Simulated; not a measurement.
# Pr2Co2AlC, r2SCAN: a self-consistent calculation at fixed positions

Program: an electronic-structure code (development build), plane waves with its own PAW datasets. The cell is disordered. It was generated, and needn't be a real material.

## Input

Lengths are in Å, energies in eV and positions fractional. Keys for the starting density, mixing and convergence are left out.

```yaml
crystal:
  lattice:
    - [4.446282, 0.298631, -0.517357]
    - [0.338885, 5.414465, -0.467965]
    - [0.264313, -0.04279, 5.05867]
  atoms:
    - { symbol: Pr, position: [0.506076, 0.983237, 0.680627] }
    - { symbol: Pr, position: [0.936107, 0.222053, 0.26114] }
    - { symbol: Co, position: [0.065369, 0.752127, 0.937898] }
    - { symbol: Co, position: [0.572287, 0.714044, 0.159] }
    - { symbol: Al, position: [0.730687, 0.456818, 0.763345] }
    - { symbol: C, position: [0.295583, 0.545309, 0.574283] }
kpoints:
  mp_grid: { grid: [4, 4, 4], shift: [0.5, 0.0, 0.0] }
magnetization:
  spin_polarized: false
scf:
  occupations: { method: fermi_dirac, width: 0.0164 }
  lower_state_search: standard
hamiltonian:
  pseudopotentials: { kind: paw }
  xc: r2scan
basis:
  ecutwfc: 500
```

## Result

- Free energy: -24945.4731 eV per cell, -4157.5789 eV per atom (its zero depends on the PAW datasets)
- Energy extrapolated to zero smearing: -24945.4632 eV per cell
- Valence electrons: 67
- k-points at the start of the run: 32
- Spin: not polarised

Electrons near each atom are the smooth valence density's integral over a sphere (radii in Å: Pr 1.40, Co 1.39, Al 1.40, C 1.06). The spheres may overlap, only waves up to 11 Å⁻¹ are summed, and the values aren't ionic charges.

| Atom | Electrons |
|---|---|
| Pr 1 | 10.48 |
| Pr 2 | 10.43 |
| Co 3 | 16.59 |
| Co 4 | 16.51 |
| Al 5 | 2.42 |
| C 6 | 3.37 |

Long-wave Fourier components of the smooth valence density, as its integral over the cell times exp(-iG·r), in electrons:

| h k l | d, Å | Re | Im |
|---|---|---|---|
| 0 1 0 | 5.375 | 2.95 | 22.4 |
| 0 0 1 | 5.038 | 14.8 | -4.55 |
| 1 0 0 | 4.437 | -1.45 | 2.72 |
| 0 1 -1 | 3.838 | -0.37 | 14.0 |
| 1 1 0 | 3.669 | 1.28 | -5.84 |
| 0 1 1 | 3.532 | -3.48 | 24.9 |
| 1 0 -1 | 3.420 | -1.73 | -1.93 |
| 1 0 1 | 3.247 | 17.0 | 3.21 |
| 1 -1 0 | 3.219 | -4.38 | 6.81 |
| 1 1 -1 | 3.118 | 24.3 | 5.66 |
| 1 1 1 | 2.834 | -14.5 | 0.18 |
| 1 -1 1 | 2.727 | 17.3 | -19.0 |
| 1 -1 -1 | 2.698 | -13.2 | 3.52 |
| 0 2 0 | 2.687 | -20.5 | -6.20 |

This state isn't known to be the ground state.
